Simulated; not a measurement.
# W4SIn, a composed functional: a self-consistent calculation at fixed positions

Program: an electronic-structure code (development build), plane waves with its own PAW datasets. The cell is a known structure type with other elements put in, then strained and with its atoms displaced. It was generated, and needn't be a real material.

## Input

Lengths are in Å, energies in eV and positions fractional. Keys for the starting density, mixing and convergence are left out.

```yaml
crystal:
  lattice:
    - [-0.126696, 3.678462, 3.811592]
    - [3.660549, -0.105335, 3.790231]
    - [3.750319, 3.746871, -0.195105]
  atoms:
    - { symbol: W, position: [0.61463, 0.630426, 0.625186] }
    - { symbol: W, position: [0.141385, 0.614927, 0.624199] }
    - { symbol: W, position: [0.624911, 0.618945, 0.135905] }
    - { symbol: W, position: [0.608111, 0.12878, 0.64052] }
    - { symbol: S, position: [0.992935, 0.017329, 0.002678] }
    - { symbol: In, position: [0.253496, 0.262365, 0.242661] }
kpoints:
  mp_grid: { grid: [4, 4, 4], shift: [0.5, 0.0, 0.0] }
magnetization:
  spin_polarized: false
scf:
  occupations: { method: fermi_dirac, width: 0.0304 }
  lower_state_search: "off"
hamiltonian:
  pseudopotentials: { kind: paw }
  xc: { exchange: b88, correlation: lyp }
basis:
  ecutwfc: 420
```

## Result

- Free energy: -48150.5549 eV per cell, -8025.0925 eV per atom (its zero depends on the PAW datasets)
- Energy extrapolated to zero smearing: -48150.5488 eV per cell
- Valence electrons: 75
- k-points at the start of the run: 32
- Spin: not polarised

Electrons near each atom are the smooth valence density's integral over a sphere (radii in Å: W 1.40, S 1.32, In 1.40). The spheres may overlap, only waves up to 11 Å⁻¹ are summed, and the values aren't ionic charges.

| Atom | Electrons |
|---|---|
| W 1 | 12.74 |
| W 2 | 12.65 |
| W 3 | 12.56 |
| W 4 | 12.64 |
| S 5 | 5.07 |
| In 6 | 11.53 |

Long-wave Fourier components of the smooth valence density, as its integral over the cell times exp(-iG·r), in electrons:

| h k l | d, Å | Re | Im |
|---|---|---|---|
| 0 0 1 | 4.530 | -9.89 | 4.81 |
| 1 0 0 | 4.427 | -12.6 | 2.79 |
| 0 1 0 | 4.394 | -11.8 | 3.52 |
| 1 1 1 | 4.236 | -10.4 | -3.99 |
| 1 1 0 | 3.891 | -5.23 | 0.65 |
| 0 1 1 | 3.764 | -3.74 | -0.20 |
| 1 0 1 | 3.762 | -3.21 | -0.19 |
| 1 0 -1 | 2.785 | 9.37 | 1.78 |
| 0 1 -1 | 2.769 | 9.41 | -2.09 |
| 1 -1 0 | 2.677 | 9.17 | 1.37 |
| 1 1 2 | 2.646 | 8.93 | -0.74 |
| 2 1 1 | 2.645 | 8.95 | 0.10 |
| 1 2 1 | 2.632 | 8.81 | -0.76 |
| 1 1 -1 | 2.398 | 9.02 | -12.7 |

This state isn't known to be the ground state.
